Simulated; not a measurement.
# Pt7Sb4Sm3, PBE: a self-consistent calculation at fixed positions

Program: an electronic-structure code (development build), plane waves with its own PAW datasets. The cell is strained, with displaced atoms. It was generated, and needn't be a real material.

## Input

Lengths are in Å, energies in eV and positions fractional. Keys for the starting density, mixing and convergence are left out.

```yaml
crystal:
  lattice:
    - [0.060522, 4.351968, 0.010146]
    - [8.236329, -2.059822, 0.064367]
    - [-1.79036, 2.132245, -8.178228]
  atoms:
    - { symbol: Pt, position: [0.014128, 0.716286, 0.680016] }
    - { symbol: Pt, position: [0.979663, 0.306304, 0.317502] }
    - { symbol: Sb, position: [0.186673, 0.304018, 0.958066] }
    - { symbol: Sb, position: [0.83813, 0.68003, 0.01526] }
    - { symbol: Pt, position: [0.374675, 0.606319, 0.851744] }
    - { symbol: Pt, position: [0.603338, 0.410901, 0.162809] }
    - { symbol: Sm, position: [0.186819, 0.663183, 0.323856] }
    - { symbol: Sm, position: [0.819809, 0.327297, 0.704947] }
    - { symbol: Pt, position: [0.490216, 0.49692, 0.50337] }
    - { symbol: Sm, position: [0.507352, 0.980347, 0.991574] }
    - { symbol: Sb, position: [0.389892, 0.15211, 0.407115] }
    - { symbol: Sb, position: [0.632919, 0.862668, 0.597512] }
    - { symbol: Pt, position: [0.193728, 0.077356, 0.723959] }
    - { symbol: Pt, position: [0.799127, 0.924793, 0.273279] }
kpoints:
  mp_grid: { grid: [4, 3, 3], shift: [0.0, 0.5, 0.5] }
magnetization:
  spin_polarized: false
scf:
  occupations: { method: fermi_dirac }
  lower_state_search: "off"
hamiltonian:
  pseudopotentials: { kind: paw }
  xc: pbe
basis:
  ecutwfc: 420
```

## Result

- Free energy: -138330.0470 eV per cell, -9880.7176 eV per atom (its zero depends on the PAW datasets)
- Energy extrapolated to zero smearing: -138328.7961 eV per cell
- Valence electrons: 234
- k-points at the start of the run: 19
- Spin: not polarised

Electrons near each atom are the smooth valence density's integral over a sphere (radii in Å: Pt 1.40, Sb 1.40, Sm 1.40). The spheres may overlap, only waves up to 11 Å⁻¹ are summed, and the values aren't ionic charges.

| Atom | Electrons |
|---|---|
| Pt 1 | 17.04 |
| Pt 2 | 17.01 |
| Sb 3 | 13.38 |
| Sb 4 | 13.36 |
| Pt 5 | 17.14 |
| Pt 6 | 17.04 |
| Sm 7 | 13.74 |
| Sm 8 | 13.73 |
| Pt 9 | 16.93 |
| Sm 10 | 13.64 |
| Sb 11 | 13.19 |
| Sb 12 | 13.24 |
| Pt 13 | 17.17 |
| Pt 14 | 16.99 |

Long-wave Fourier components of the smooth valence density, as its integral over the cell times exp(-iG·r), in electrons:

| h k l | d, Å | Re | Im |
|---|---|---|---|
| 0 0 1 | 8.168 | -9.08 | 3.64 |
| 0 1 0 | 8.052 | -17.1 | 1.66 |
| 0 1 -1 | 6.514 | 10.0 | -2.14 |
| 0 1 1 | 5.180 | -17.0 | 5.65 |
| 1 0 0 | 4.158 | -5.98 | -0.85 |
| 1 -1 1 | 4.096 | 6.61 | 1.50 |
| 0 0 2 | 4.084 | -16.9 | 6.96 |
| 1 0 1 | 4.032 | 17.1 | 3.17 |
| 0 1 -2 | 4.026 | -19.0 | 8.28 |
| 0 2 0 | 4.026 | -5.82 | 3.55 |
| 1 -1 0 | 3.991 | 12.7 | 2.17 |
| 0 2 -1 | 3.985 | -21.2 | 5.19 |
| 1 1 0 | 3.455 | -8.60 | 3.70 |
| 1 0 -1 | 3.447 | -19.0 | -2.27 |

This state isn't known to be the ground state.
